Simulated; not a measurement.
# Sc6Cs2, a composed functional: a self-consistent calculation at fixed positions

Program: an electronic-structure code (development build), plane waves with its own PAW datasets. The cell is a known structure type with other elements put in, at an estimated volume. It was generated, and needn't be a real material.

## Input

Lengths are in Å, energies in eV and positions fractional. Keys for the starting density, mixing and convergence are left out.

```yaml
crystal:
  lattice:
    - [6.989925, 0.0, 0.0]
    - [-3.494963, 6.053454, 0.0]
    - [0.0, 0.0, 5.642234]
  atoms:
    - { symbol: Sc, position: [0.833, 0.167, 0.25] }
    - { symbol: Sc, position: [0.666, 0.833, 0.75] }
    - { symbol: Sc, position: [0.833, 0.666, 0.25] }
    - { symbol: Sc, position: [0.167, 0.833, 0.75] }
    - { symbol: Sc, position: [0.334, 0.167, 0.25] }
    - { symbol: Sc, position: [0.167, 0.334, 0.75] }
    - { symbol: Cs, position: [0.3333, 0.6667, 0.25] }
    - { symbol: Cs, position: [0.6666, 0.3333, 0.75] }
kpoints:
  mp_grid: { grid: [3, 3, 3], shift: [0.0, 0.0, 0.0] }
magnetization:
  spin_polarized: false
scf:
  occupations: { method: fermi_dirac }
  lower_state_search: "off"
hamiltonian:
  pseudopotentials: { kind: paw }
  xc: { exchange: r2scan, correlation: pbe }
basis:
  ecutwfc: 500
```

## Result

- Free energy: -24206.0162 eV per cell, -3025.7520 eV per atom (its zero depends on the PAW datasets)
- Energy extrapolated to zero smearing: -24205.7848 eV per cell
- Valence electrons: 84
- k-points at the start of the run: 8
- Spin: not polarised

Electrons near each atom are the smooth valence density's integral over a sphere (radii in Å: Sc 1.40, Cs 1.40). The spheres may overlap, only waves up to 11 Å⁻¹ are summed, and the values aren't ionic charges.

| Atom | Electrons |
|---|---|
| Sc 1 | 9.32 |
| Sc 2 | 9.32 |
| Sc 3 | 9.32 |
| Sc 4 | 9.32 |
| Sc 5 | 9.32 |
| Sc 6 | 9.32 |
| Cs 7 | 6.78 |
| Cs 8 | 6.78 |

Long-wave Fourier components of the smooth valence density, as its integral over the cell times exp(-iG·r), in electrons:

| h k l | d, Å | Re | Im |
|---|---|---|---|
| 0 1 0 | 6.053 | 2.53 | 0.00 |
| 1 0 0 | 6.053 | 2.52 | 0.00 |
| 1 -1 0 | 6.053 | 2.52 | 0.00 |
| 0 1 1 | 4.127 | -5.42 | 0.00 |
| 0 1 -1 | 4.127 | 5.42 | 0.00 |
| 1 0 1 | 4.127 | 5.42 | 0.00 |
| 1 0 -1 | 4.127 | -5.42 | 0.00 |
| 1 -1 1 | 4.127 | -5.42 | 0.00 |
| 1 -1 -1 | 4.127 | 5.42 | 0.00 |
| 1 1 0 | 3.495 | -6.08 | 0.00 |
| 1 -2 0 | 3.495 | -6.08 | 0.00 |
| 2 -1 0 | 3.495 | -6.08 | 0.00 |
| 0 2 0 | 3.027 | -21.6 | 0.00 |
| 2 0 0 | 3.027 | -21.6 | 0.00 |

This state isn't known to be the ground state.
